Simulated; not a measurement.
# Ni6MnO8, PBE +U: a self-consistent calculation at fixed positions

Program: an electronic-structure code (development build), plane waves with its own PAW datasets. The cell matches entry 9013975 of the Crystallography Open Database, at 1.037 times its volume per atom.

## Input

Lengths are in Å, energies in eV and positions fractional. Keys for the starting density, mixing and convergence are left out.

```yaml
crystal:
  lattice:
    - [0.0, 4.21119461, 4.21119461]
    - [4.21119461, 0.0, 4.21119461]
    - [4.21119461, 4.21119461, 0.0]
  atoms:
    - { symbol: Ni, position: [0.5, 0.0, 0.0] }
    - { symbol: Ni, position: [0.5, 0.0, 0.5] }
    - { symbol: Ni, position: [0.0, 0.5, 0.5] }
    - { symbol: Ni, position: [0.0, 0.5, 0.0] }
    - { symbol: Ni, position: [0.5, 0.5, 0.0] }
    - { symbol: Ni, position: [0.0, 0.0, 0.5] }
    - { symbol: Mn, position: [0.0, 0.0, 0.0] }
    - { symbol: O, position: [0.25, 0.25, 0.25] }
    - { symbol: O, position: [0.75, 0.75, 0.75] }
    - { symbol: O, position: [0.769, 0.231, 0.231] }
    - { symbol: O, position: [0.231, 0.769, 0.231] }
    - { symbol: O, position: [0.231, 0.769, 0.769] }
    - { symbol: O, position: [0.769, 0.231, 0.769] }
    - { symbol: O, position: [0.231, 0.231, 0.769] }
    - { symbol: O, position: [0.769, 0.769, 0.231] }
kpoints:
  mp_grid: { grid: [4, 4, 4], shift: [0.0, 0.0, 0.0] }
magnetization:
  spin_polarized: true
scf:
  occupations: { method: fermi_dirac, width: 0.0124 }
hamiltonian:
  pseudopotentials: { kind: paw }
  xc: pbe
  hubbard:
    projectors: all-electron-ortho-atomic
    sites:
      - { species: Mn, l: d, u_eff: 5.03 }
      - { species: Ni, l: d, u_eff: 2.9 }
      - { species: O, l: p, u_eff: 3.55 }
basis:
  ecutwfc: 420
```

## Result

- Free energy: -43452.6502 eV per cell, -2896.8433 eV per atom (its zero depends on the PAW datasets)
- Energy extrapolated to zero smearing: -43452.6502 eV per cell
- Valence electrons: 171
- k-points at the start of the run: 36 (the crystal's symmetry wasn't imposed)
- Spin: collinear
- Total spin moment of the cell: about -3.0 μB

Electrons near each atom are the smooth valence density's integral over a sphere (radii in Å: Ni 1.38, Mn 1.40, O 0.95). The spheres may overlap, only waves up to 11 Å⁻¹ are summed, and the values aren't ionic charges. The spin moments are the program's own, from other spheres that don't overlap.

| Atom | Electrons | Spin moment, μB |
|---|---|---|
| Ni 1 | 17.47 | -1.65 |
| Ni 2 | 17.47 | -1.65 |
| Ni 3 | 17.47 | 1.65 |
| Ni 4 | 17.47 | 1.65 |
| Ni 5 | 17.47 | -1.65 |
| Ni 6 | 17.47 | 1.65 |
| Mn 7 | 15.35 | -3.05 |
| O 8 | 5.74 | 0.00 |
| O 9 | 5.74 | 0.00 |
| O 10 | 5.73 | 0.08 |
| O 11 | 5.73 | 0.08 |
| O 12 | 5.73 | 0.08 |
| O 13 | 5.73 | 0.08 |
| O 14 | 5.73 | 0.08 |
| O 15 | 5.73 | 0.08 |

Long-wave Fourier components of the smooth valence density, as its integral over the cell times exp(-iG·r), in electrons:

| h k l | d, Å | Re | Im |
|---|---|---|---|
| 0 0 1 | 4.863 | 16.3 | 0.00 |
| 0 1 0 | 4.863 | 16.3 | 0.00 |
| 1 0 0 | 4.863 | 16.3 | 0.00 |
| 1 1 1 | 4.863 | 16.3 | 0.00 |
| 0 1 1 | 4.211 | -18.2 | 0.00 |
| 1 0 1 | 4.211 | -18.2 | 0.00 |
| 1 1 0 | 4.211 | -18.2 | 0.00 |
| 0 1 -1 | 2.978 | -16.1 | 0.00 |
| 1 0 -1 | 2.978 | -16.1 | 0.00 |
| 1 1 2 | 2.978 | -16.1 | 0.00 |
| 1 2 1 | 2.978 | -16.1 | 0.00 |
| 1 -1 0 | 2.978 | -16.1 | 0.00 |
| 2 1 1 | 2.978 | -16.1 | 0.00 |
| 0 1 2 | 2.539 | 8.18 | 0.00 |

This state isn't known to be the ground state.
